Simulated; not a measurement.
# Ho3Ag3Ge3, PBE: a self-consistent calculation at fixed positions

Program: an electronic-structure code (development build), plane waves with its own PAW datasets. The cell is strained, with displaced atoms. It was generated, and needn't be a real material.

## Input

Lengths are in Å, energies in eV and positions fractional. Keys for the starting density, mixing and convergence are left out.

```yaml
crystal:
  lattice:
    - [7.110137, -0.052868, -0.026007]
    - [-3.600854, 6.426766, 0.002206]
    - [-0.015364, -0.007365, 4.369303]
  atoms:
    - { symbol: Ho, position: [0.637716, 0.010715, 0.073468] }
    - { symbol: Ho, position: [0.450338, 0.414773, 0.041718] }
    - { symbol: Ho, position: [0.009894, 0.562688, 0.005513] }
    - { symbol: Ag, position: [0.341163, 0.68832, 0.421766] }
    - { symbol: Ag, position: [0.637067, 0.358445, 0.575207] }
    - { symbol: Ag, position: [0.03467, 0.009983, 0.935271] }
    - { symbol: Ge, position: [0.237378, 0.029426, 0.48714] }
    - { symbol: Ge, position: [0.798297, 0.792708, 0.493773] }
    - { symbol: Ge, position: [0.042302, 0.258078, 0.441591] }
kpoints:
  mp_grid: { grid: [3, 3, 4], shift: [0.5, 0.5, 0.0] }
magnetization:
  spin_polarized: true
scf:
  occupations: { method: methfessel_paxton, width: 0.0801 }
hamiltonian:
  pseudopotentials: { kind: paw }
  xc: pbe
basis:
  ecutwfc: 420
```

## Result

- Free energy: -69615.8017 eV per cell, -7735.0891 eV per atom (its zero depends on the PAW datasets)
- Energy extrapolated to zero smearing: -69615.7997 eV per cell
- Valence electrons: 162
- k-points at the start of the run: 19
- Spin: collinear
- Total spin moment of the cell: about 3.5 μB

Electrons near each atom are the smooth valence density's integral over a sphere (radii in Å: Ho 1.40, Ag 1.40, Ge 1.40). The spheres may overlap, only waves up to 11 Å⁻¹ are summed, and the values aren't ionic charges. The spin moments are the program's own, from other spheres that don't overlap.

| Atom | Electrons | Spin moment, μB |
|---|---|---|
| Ho 1 | 18.87 | -3.48 |
| Ho 2 | 18.98 | 3.50 |
| Ho 3 | 18.88 | 3.46 |
| Ag 4 | 18.18 | 0.00 |
| Ag 5 | 18.26 | 0.00 |
| Ag 6 | 18.31 | 0.00 |
| Ge 7 | 13.02 | 0.00 |
| Ge 8 | 12.90 | 0.01 |
| Ge 9 | 12.90 | 0.00 |

Long-wave Fourier components of the smooth valence density, as its integral over the cell times exp(-iG·r), in electrons:

| h k l | d, Å | Re | Im |
|---|---|---|---|
| 0 1 0 | 6.400 | 0.37 | -4.92 |
| 1 -1 0 | 6.254 | 10.3 | -2.61 |
| 1 0 0 | 6.177 | 2.07 | -1.68 |
| 0 0 1 | 4.369 | 0.37 | -12.0 |
| 1 -2 0 | 3.682 | 26.4 | 21.2 |
| 1 1 0 | 3.635 | 15.9 | 9.07 |
| 0 1 -1 | 3.614 | -5.88 | -3.98 |
| 0 1 1 | 3.603 | 5.68 | -3.12 |
| 1 -1 -1 | 3.590 | -22.2 | -5.57 |
| 1 0 -1 | 3.580 | 13.4 | -2.57 |
| 1 -1 1 | 3.574 | 16.7 | 10.7 |
| 2 -1 0 | 3.555 | 6.91 | -1.85 |
| 1 0 1 | 3.554 | -0.42 | 14.5 |
| 0 2 0 | 3.200 | 22.2 | 5.12 |

This state isn't known to be the ground state. An open f shell has many self-consistent states, and a run often ends in a higher one.
